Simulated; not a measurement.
# ReCaBa2O6, r2SCAN +U: a self-consistent calculation at fixed positions

Program: an electronic-structure code (development build), plane waves with its own PAW datasets. The cell is a known structure type with other elements put in, at an estimated volume. It was generated, and needn't be a real material.

## Input

Lengths are in Å, energies in eV and positions fractional. Keys for the starting density, mixing and convergence are left out.

```yaml
crystal:
  lattice:
    - [0.0, 4.18054548, 4.18054548]
    - [4.18054548, 0.0, 4.18054548]
    - [4.18054548, 4.18054548, 0.0]
  atoms:
    - { symbol: Re, position: [0.0, 0.0, 0.0], spin: 1.0 }
    - { symbol: Ca, position: [0.5, 0.5, 0.5] }
    - { symbol: Ba, position: [0.25, 0.25, 0.25] }
    - { symbol: Ba, position: [0.75, 0.75, 0.75] }
    - { symbol: O, position: [0.772691687, 0.227308313, 0.227308313] }
    - { symbol: O, position: [0.227308313, 0.772691687, 0.772691687] }
    - { symbol: O, position: [0.227308313, 0.772691687, 0.227308313] }
    - { symbol: O, position: [0.772691687, 0.227308313, 0.772691687] }
    - { symbol: O, position: [0.227308313, 0.227308313, 0.772691687] }
    - { symbol: O, position: [0.772691687, 0.772691687, 0.227308313] }
kpoints:
  mp_grid: { grid: [4, 4, 4], shift: [0.0, 0.0, 0.0] }
magnetization:
  spin_polarized: true
scf:
  occupations: { method: fermi_dirac }
hamiltonian:
  pseudopotentials: { kind: paw }
  xc: r2scan
  hubbard:
    projectors: all-electron-ortho-atomic
    sites: [{ species: Re, l: d, u_eff: 2.73 }]
basis:
  ecutwfc: 500
```

## Result

- Free energy: -28051.9869 eV per cell, -2805.1987 eV per atom (its zero depends on the PAW datasets)
- Energy extrapolated to zero smearing: -28051.9805 eV per cell
- Valence electrons: 81
- k-points at the start of the run: 36 (the crystal's symmetry wasn't imposed)
- Spin: collinear
- Total spin moment of the cell: about 1.0 μB

Electrons near each atom are the smooth valence density's integral over a sphere (radii in Å: Re 1.40, Ca 1.40, Ba 1.40, O 0.95). The spheres may overlap, only waves up to 11 Å⁻¹ are summed, and the values aren't ionic charges. The spin moments are the program's own, from other spheres that don't overlap.

| Atom | Electrons | Spin moment, μB |
|---|---|---|
| Re 1 | 14.84 | 0.46 |
| Ca 2 | 8.77 | 0.01 |
| Ba 3 | 7.35 | 0.01 |
| Ba 4 | 7.35 | 0.01 |
| O 5 | 5.78 | 0.01 |
| O 6 | 5.78 | 0.01 |
| O 7 | 5.78 | 0.01 |
| O 8 | 5.78 | 0.01 |
| O 9 | 5.78 | 0.01 |
| O 10 | 5.78 | 0.01 |

Eigenvalues of the Hubbard occupation matrices (spin up; spin down):

- Re 1 5d: 0.42 0.42 0.45 0.45 0.94; 0.33 0.37 0.37 0.42 0.42

Long-wave Fourier components of the smooth valence density, as the integral over the cell of the density times exp(-iG·r), in electrons:

| h k l | d, Å | Re | Im |
|---|---|---|---|
| 0 0 1 | 4.827 | 8.32 | 0.00 |
| 0 1 0 | 4.827 | 8.31 | 0.00 |
| 1 0 0 | 4.827 | 8.32 | 0.00 |
| 1 1 1 | 4.827 | 8.32 | 0.00 |
| 0 1 1 | 4.181 | 17.6 | 0.00 |
| 1 0 1 | 4.181 | 17.6 | 0.00 |
| 1 1 0 | 4.181 | 17.6 | 0.00 |
| 0 1 -1 | 2.956 | 11.7 | 0.00 |
| 1 0 -1 | 2.956 | 11.8 | 0.00 |
| 1 1 2 | 2.956 | 11.8 | 0.00 |
| 1 -1 0 | 2.956 | 11.7 | 0.00 |
| 1 2 1 | 2.956 | 11.7 | 0.00 |
| 2 1 1 | 2.956 | 11.8 | 0.00 |
| 0 1 2 | 2.521 | 0.68 | 0.00 |

This state isn't known to be the ground state.
